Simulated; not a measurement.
# Tl2Sm2O2, r2SCAN: a self-consistent calculation at fixed positions

Program: an electronic-structure code (development build), plane waves with its own PAW datasets. The cell is a known structure type with other elements put in, at an estimated volume. It was generated, and needn't be a real material.

## Input

Lengths are in Å, energies in eV and positions fractional. Keys for the starting density, mixing and convergence are left out.

```yaml
crystal:
  lattice:
    - [0.0, 3.5146451, 0.0]
    - [6.24599298, -1.75732205, 0.0]
    - [1.73288228, 0.0, -5.85011277]
  atoms:
    - { symbol: Tl, position: [0.362, 0.724, 0.851] }
    - { symbol: Tl, position: [0.638, 0.276, 0.149] }
    - { symbol: Sm, position: [0.128, 0.256, 0.654] }
    - { symbol: Sm, position: [0.872, 0.744, 0.346] }
    - { symbol: O, position: [0.748, 0.496, 0.76] }
    - { symbol: O, position: [0.252, 0.504, 0.24] }
kpoints:
  mp_grid: { grid: [5, 3, 3], shift: [0.0, 0.5, 0.5] }
magnetization:
  spin_polarized: false
scf:
  occupations: { method: fermi_dirac }
  lower_state_search: standard
hamiltonian:
  pseudopotentials: { kind: paw }
  xc: r2scan
basis:
  ecutwfc: 500
```

## Result

- Free energy: -40562.9046 eV per cell, -6760.4841 eV per atom (its zero depends on the PAW datasets)
- Energy extrapolated to zero smearing: -40562.7930 eV per cell
- Valence electrons: 70
- k-points at the start of the run: 23
- Spin: not polarised

Electrons near each atom are the smooth valence density's integral over a sphere (radii in Å: Tl 1.40, Sm 1.40, O 0.95). The spheres may overlap, only waves up to 11 Å⁻¹ are summed, and the values aren't ionic charges.

| Atom | Electrons |
|---|---|
| Tl 1 | 11.33 |
| Tl 2 | 11.33 |
| Sm 3 | 13.73 |
| Sm 4 | 13.73 |
| O 5 | 5.65 |
| O 6 | 5.65 |

Long-wave Fourier components of the smooth valence density, as its integral over the cell times exp(-iG·r), in electrons:

| h k l | d, Å | Re | Im |
|---|---|---|---|
| 0 1 0 | 5.989 | -15.7 | 0.00 |
| 0 0 1 | 5.850 | -1.47 | 0.00 |
| 0 1 1 | 4.945 | 2.43 | 0.00 |
| 0 1 -1 | 3.693 | -5.47 | 0.00 |
| 1 0 0 | 3.373 | 3.09 | 0.00 |
| 1 -1 0 | 3.373 | 3.09 | 0.00 |
| 0 2 1 | 3.038 | 4.46 | 0.00 |
| 1 0 1 | 3.028 | -2.27 | 0.00 |
| 1 -1 -1 | 3.028 | -2.28 | 0.00 |
| 0 2 0 | 2.994 | -21.6 | 0.00 |
| 0 1 2 | 2.984 | -19.2 | 0.00 |
| 0 0 2 | 2.925 | -18.8 | 0.00 |
| 1 0 -1 | 2.826 | -20.5 | 0.00 |
| 1 -1 1 | 2.826 | -20.5 | 0.00 |

This state isn't known to be the ground state.
